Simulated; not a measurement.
# Y2Nb2O8, a composed functional: a self-consistent calculation at fixed positions

Program: an electronic-structure code (development build), plane waves with its own PAW datasets. The cell matches entry 9011435 of the Crystallography Open Database, at 0.988 times its volume per atom.

## Input

Lengths are in Å, energies in eV and positions fractional. Keys for the starting density, mixing and convergence are left out.

```yaml
crystal:
  lattice:
    - [3.80750682, 5.47784165, 0.0]
    - [3.80750682, -5.47784165, 0.0]
    - [3.9616119, 0.0, -3.51481476]
  atoms:
    - { symbol: "Y", position: [0.3763, 0.6237, 0.75] }
    - { symbol: "Y", position: [0.6237, 0.3763, 0.25] }
    - { symbol: Nb, position: [0.8578, 0.1422, 0.75] }
    - { symbol: Nb, position: [0.1422, 0.8578, 0.25] }
    - { symbol: O, position: [0.9935, 0.4299, 0.7855] }
    - { symbol: O, position: [0.5701, 0.0065, 0.7145] }
    - { symbol: O, position: [0.0065, 0.5701, 0.2145] }
    - { symbol: O, position: [0.4299, 0.9935, 0.2855] }
    - { symbol: O, position: [0.2076, 0.2878, 0.3467] }
    - { symbol: O, position: [0.7122, 0.7924, 0.1533] }
    - { symbol: O, position: [0.7924, 0.7122, 0.6533] }
    - { symbol: O, position: [0.2878, 0.2076, 0.8467] }
kpoints:
  mp_grid: { grid: [4, 4, 5], shift: [0.5, 0.5, 0.5] }
magnetization:
  spin_polarized: false
scf:
  occupations: { method: fermi_dirac }
  lower_state_search: "off"
hamiltonian:
  pseudopotentials: { kind: paw }
  xc: { exchange: { rpbe: 0.53, b88: 0.47 }, correlation: pbe }
basis:
  ecutwfc: 420
```

## Result

- Free energy: -21412.5875 eV per cell, -1784.3823 eV per atom (its zero depends on the PAW datasets)
- Energy extrapolated to zero smearing: -21412.5875 eV per cell
- Valence electrons: 96
- k-points at the start of the run: 26
- Spin: not polarised

Electrons near each atom are the smooth valence density's integral over a sphere (radii in Å: Y 1.40, Nb 1.40, O 0.95). The spheres may overlap, only waves up to 11 Å⁻¹ are summed, and the values aren't ionic charges.

| Atom | Electrons |
|---|---|
| Y 1 | 8.94 |
| Y 2 | 8.94 |
| Nb 3 | 12.32 |
| Nb 4 | 12.32 |
| O 5 | 5.78 |
| O 6 | 5.78 |
| O 7 | 5.78 |
| O 8 | 5.78 |
| O 9 | 5.80 |
| O 10 | 5.80 |
| O 11 | 5.80 |
| O 12 | 5.80 |

Long-wave Fourier components of the smooth valence density, as its integral over the cell times exp(-iG·r), in electrons:

| h k l | d, Å | Re | Im |
|---|---|---|---|
| 1 -1 0 | 5.478 | -5.11 | 0.00 |
| 0 1 1 | 4.756 | 7.38 | 0.00 |
| 1 0 1 | 4.756 | -7.38 | 0.00 |
| 0 1 0 | 4.589 | 2.20 | 0.00 |
| 1 0 0 | 4.589 | 2.20 | 0.00 |
| 0 2 1 | 3.124 | 25.1 | 0.00 |
| 2 0 1 | 3.124 | -25.1 | 0.00 |
| 1 -2 -1 | 3.003 | 5.09 | 0.00 |
| 2 -1 1 | 3.003 | -5.09 | 0.00 |
| 1 -2 0 | 2.960 | -6.75 | 0.00 |
| 2 -1 0 | 2.960 | -6.75 | 0.00 |
| 1 -1 1 | 2.958 | -22.9 | 0.00 |
| 1 -1 -1 | 2.958 | 22.9 | 0.00 |
| 2 -2 0 | 2.739 | 0.53 | 0.00 |

This state isn't known to be the ground state.
